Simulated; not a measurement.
# CrO2H3Ce, r2SCAN: a self-consistent calculation at fixed positions

Program: an electronic-structure code (development build), plane waves with its own PAW datasets. The cell is a stack of two films. It was generated, and needn't be a real material.

## Input

Lengths are in Å, energies in eV and positions fractional. Keys for the starting density, mixing and convergence are left out.

```yaml
crystal:
  lattice:
    - [3.562861, 0.013437, -0.004177]
    - [-1.793068, -3.094055, -0.00848]
    - [-0.009379, 0.027402, 7.994916]
  atoms:
    - { symbol: Cr, position: [0.479073, 0.602738, 0.366256] }
    - { symbol: O, position: [0.817447, 0.23003, 0.286885] }
    - { symbol: O, position: [0.792716, 0.239708, 0.057948] }
    - { symbol: H, position: [0.816826, 0.243465, 0.135326] }
    - { symbol: Ce, position: [0.954758, 0.451327, 0.716171] }
    - { symbol: H, position: [0.607415, 0.78379, 0.87532] }
    - { symbol: H, position: [0.27392, 0.108188, 0.595274] }
kpoints:
  mp_grid: { grid: [6, 6, 3], shift: [0.0, 0.5, 0.0] }
magnetization:
  spin_polarized: false
scf:
  occupations: { method: fermi_dirac }
  lower_state_search: standard
hamiltonian:
  pseudopotentials: { kind: paw }
  xc: r2scan
basis:
  ecutwfc: 500
```

## Result

- Free energy: -11143.7289 eV per cell, -1591.9613 eV per atom (its zero depends on the PAW datasets)
- Energy extrapolated to zero smearing: -11143.6171 eV per cell
- Valence electrons: 41
- k-points at the start of the run: 54
- Spin: not polarised

Electrons near each atom are the smooth valence density's integral over a sphere (radii in Å: Cr 1.40, O 0.95, H 0.66, Ce 1.40). The spheres may overlap, only waves up to 11 Å⁻¹ are summed, and the values aren't ionic charges.

| Atom | Electrons |
|---|---|
| Cr 1 | 12.91 |
| O 2 | 5.64 |
| O 3 | 6.09 |
| H 4 | 2.63 |
| Ce 5 | 9.26 |
| H 6 | 0.60 |
| H 7 | 0.68 |

Long-wave Fourier components of the smooth valence density, as its integral over the cell times exp(-iG·r), in electrons:

| h k l | d, Å | Re | Im |
|---|---|---|---|
| 0 0 1 | 7.995 | -6.13 | -6.87 |
| 0 0 2 | 3.997 | -7.35 | 5.89 |
| 1 -1 0 | 3.096 | -6.01 | 11.0 |
| 0 1 0 | 3.087 | -10.5 | -5.08 |
| 1 0 0 | 3.076 | -2.30 | 8.94 |
| 1 -1 1 | 2.888 | 0.46 | -5.41 |
| 0 1 -1 | 2.887 | 6.71 | -7.34 |
| 1 -1 -1 | 2.886 | -14.3 | 0.56 |
| 1 0 -1 | 2.876 | 1.98 | -2.94 |
| 0 1 1 | 2.873 | 4.36 | -4.87 |
| 1 0 1 | 2.865 | 9.47 | 12.5 |
| 0 0 3 | 2.665 | 13.1 | -7.87 |
| 0 1 -2 | 2.451 | 10.6 | 6.14 |
| 1 -1 2 | 2.449 | -4.14 | 6.55 |

This state isn't known to be the ground state.
